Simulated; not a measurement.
# Li6Au4, r2SCAN: a self-consistent calculation at fixed positions

Program: an electronic-structure code (development build), plane waves with its own PAW datasets. The cell is a known structure type with other elements put in, at an estimated volume. It was generated, and needn't be a real material.

## Input

Lengths are in Å, energies in eV and positions fractional. Keys for the starting density, mixing and convergence are left out.

```yaml
crystal:
  lattice:
    - [7.187598, 0.0, 0.0]
    - [0.0, 7.187598, 0.0]
    - [0.0, 0.0, 3.688684]
  atoms:
    - { symbol: Li, position: [0.181, 0.681, 0.5] }
    - { symbol: Li, position: [0.319, 0.181, 0.5] }
    - { symbol: Li, position: [0.819, 0.319, 0.5] }
    - { symbol: Li, position: [0.681, 0.819, 0.5] }
    - { symbol: Au, position: [0.389, 0.889, 0.0] }
    - { symbol: Au, position: [0.111, 0.389, 0.0] }
    - { symbol: Au, position: [0.611, 0.111, 0.0] }
    - { symbol: Au, position: [0.889, 0.611, 0.0] }
    - { symbol: Li, position: [0.0, 0.0, 0.0] }
    - { symbol: Li, position: [0.5, 0.5, 0.0] }
kpoints:
  mp_grid: { grid: [3, 3, 5], shift: [0.0, 0.0, 0.5] }
magnetization:
  spin_polarized: false
scf:
  occupations: { method: fermi_dirac }
  lower_state_search: "off"
hamiltonian:
  pseudopotentials: { kind: paw }
  xc: r2scan
basis:
  ecutwfc: 500
```

## Result

- Free energy: -53886.3502 eV per cell, -5388.6350 eV per atom (its zero depends on the PAW datasets)
- Energy extrapolated to zero smearing: -53886.3104 eV per cell
- Valence electrons: 94
- k-points at the start of the run: 9
- Spin: not polarised

Electrons near each atom are the smooth valence density's integral over a sphere (radii in Å: Li 1.40, Au 1.40). The spheres may overlap, only waves up to 11 Å⁻¹ are summed, and the values aren't ionic charges.

| Atom | Electrons |
|---|---|
| Li 1 | 2.62 |
| Li 2 | 2.62 |
| Li 3 | 2.62 |
| Li 4 | 2.62 |
| Au 5 | 18.09 |
| Au 6 | 18.09 |
| Au 7 | 18.09 |
| Au 8 | 18.09 |
| Li 9 | 2.49 |
| Li 10 | 2.49 |

Long-wave Fourier components of the smooth valence density, as its integral over the cell times exp(-iG·r), in electrons:

| h k l | d, Å | Re | Im |
|---|---|---|---|
| 1 1 0 | 5.082 | -34.5 | 0.00 |
| 1 -1 0 | 5.082 | -34.5 | 0.00 |
| 0 0 1 | 3.689 | 50.9 | 0.00 |
| 0 2 0 | 3.594 | 7.90 | 0.00 |
| 2 0 0 | 3.594 | 7.90 | 0.00 |
| 1 2 0 | 3.214 | 26.3 | 0.00 |
| 1 -2 0 | 3.214 | -26.3 | 0.00 |
| 2 1 0 | 3.214 | -26.3 | 0.00 |
| 2 -1 0 | 3.214 | 26.3 | 0.00 |
| 1 1 1 | 2.985 | -22.3 | 0.00 |
| 1 1 -1 | 2.985 | -22.3 | 0.00 |
| 1 -1 1 | 2.985 | -22.3 | 0.00 |
| 1 -1 -1 | 2.985 | -22.3 | 0.00 |
| 0 2 1 | 2.574 | 14.7 | 0.00 |

This state isn't known to be the ground state.
